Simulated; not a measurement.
# N8Be4Si4, PBE: a self-consistent calculation at fixed positions

Program: an electronic-structure code (development build), plane waves with its own PAW datasets. The cell is strained, with displaced atoms. It was generated, and needn't be a real material.

## Input

Lengths are in Å, energies in eV and positions fractional. Keys for the starting density, mixing and convergence are left out.

```yaml
crystal:
  lattice:
    - [4.984792, -0.079397, 0.00076]
    - [-0.09168, 5.6353, -0.005218]
    - [0.000714, -0.004244, 4.543836]
  atoms:
    - { symbol: "N", position: [0.079177, 0.135991, 0.395404] }
    - { symbol: "N", position: [0.91585, 0.866297, 0.816088] }
    - { symbol: "N", position: [0.469777, 0.604133, 0.907408] }
    - { symbol: "N", position: [0.569671, 0.355237, 0.369056] }
    - { symbol: Be, position: [0.063339, 0.61828, 0.995107] }
    - { symbol: Be, position: [0.956048, 0.376611, 0.471093] }
    - { symbol: Be, position: [0.405003, 0.128616, 0.495916] }
    - { symbol: Be, position: [0.602968, 0.896207, 0.975491] }
    - { symbol: "N", position: [0.062629, 0.625719, 0.336859] }
    - { symbol: "N", position: [0.920014, 0.368892, 0.88383] }
    - { symbol: "N", position: [0.427112, 0.095861, 0.842241] }
    - { symbol: "N", position: [0.603529, 0.863716, 0.360588] }
    - { symbol: Si, position: [0.101314, 0.110704, 0.035019] }
    - { symbol: Si, position: [0.884211, 0.903025, 0.439015] }
    - { symbol: Si, position: [0.423295, 0.621138, 0.540984] }
    - { symbol: Si, position: [0.559757, 0.347165, 0.988321] }
kpoints:
  mp_grid: { grid: [4, 3, 4], shift: [0.0, 0.5, 0.5] }
magnetization:
  spin_polarized: false
scf:
  occupations: { method: fermi_dirac }
  lower_state_search: "off"
hamiltonian:
  pseudopotentials: { kind: paw }
  xc: pbe
basis:
  ecutwfc: 420
```

## Result

- Free energy: -5996.9767 eV per cell, -374.8110 eV per atom (its zero depends on the PAW datasets)
- Energy extrapolated to zero smearing: -5996.9767 eV per cell
- Valence electrons: 64
- k-points at the start of the run: 24
- Spin: not polarised

Electrons near each atom are the smooth valence density's integral over a sphere (radii in Å: N 1.02, Be 1.31, Si 1.40). The spheres may overlap, only waves up to 11 Å⁻¹ are summed, and the values aren't ionic charges.

| Atom | Electrons |
|---|---|
| N 1 | 5.57 |
| N 2 | 5.21 |
| N 3 | 5.40 |
| N 4 | 5.26 |
| Be 5 | 3.83 |
| Be 6 | 3.84 |
| Be 7 | 4.18 |
| Be 8 | 3.96 |
| N 9 | 5.20 |
| N 10 | 5.17 |
| N 11 | 5.42 |
| N 12 | 5.49 |
| Si 13 | 5.27 |
| Si 14 | 6.98 |
| Si 15 | 4.92 |
| Si 16 | 6.30 |

Long-wave Fourier components of the smooth valence density, as the integral over the cell of the density times exp(-iG·r), in electrons:

| h k l | d, Å | Re | Im |
|---|---|---|---|
| 0 1 0 | 5.633 | 0.78 | -0.80 |
| 1 0 0 | 4.983 | -0.40 | 2.33 |
| 0 0 1 | 4.544 | -0.22 | -0.56 |
| 1 -1 0 | 3.793 | 3.61 | -0.21 |
| 1 1 0 | 3.674 | -0.52 | 0.34 |
| 0 1 -1 | 3.540 | -2.41 | -2.16 |
| 0 1 1 | 3.534 | -2.11 | 0.66 |
| 1 0 1 | 3.358 | -1.72 | -0.89 |
| 1 0 -1 | 3.357 | -0.97 | 1.05 |
| 1 -1 1 | 2.914 | -0.56 | 0.25 |
| 1 -1 -1 | 2.910 | -2.61 | -1.05 |
| 1 1 -1 | 2.858 | -0.38 | -1.98 |
| 1 1 1 | 2.856 | 1.42 | -1.81 |
| 0 2 0 | 2.817 | 0.05 | 0.11 |

This state isn't known to be the ground state.
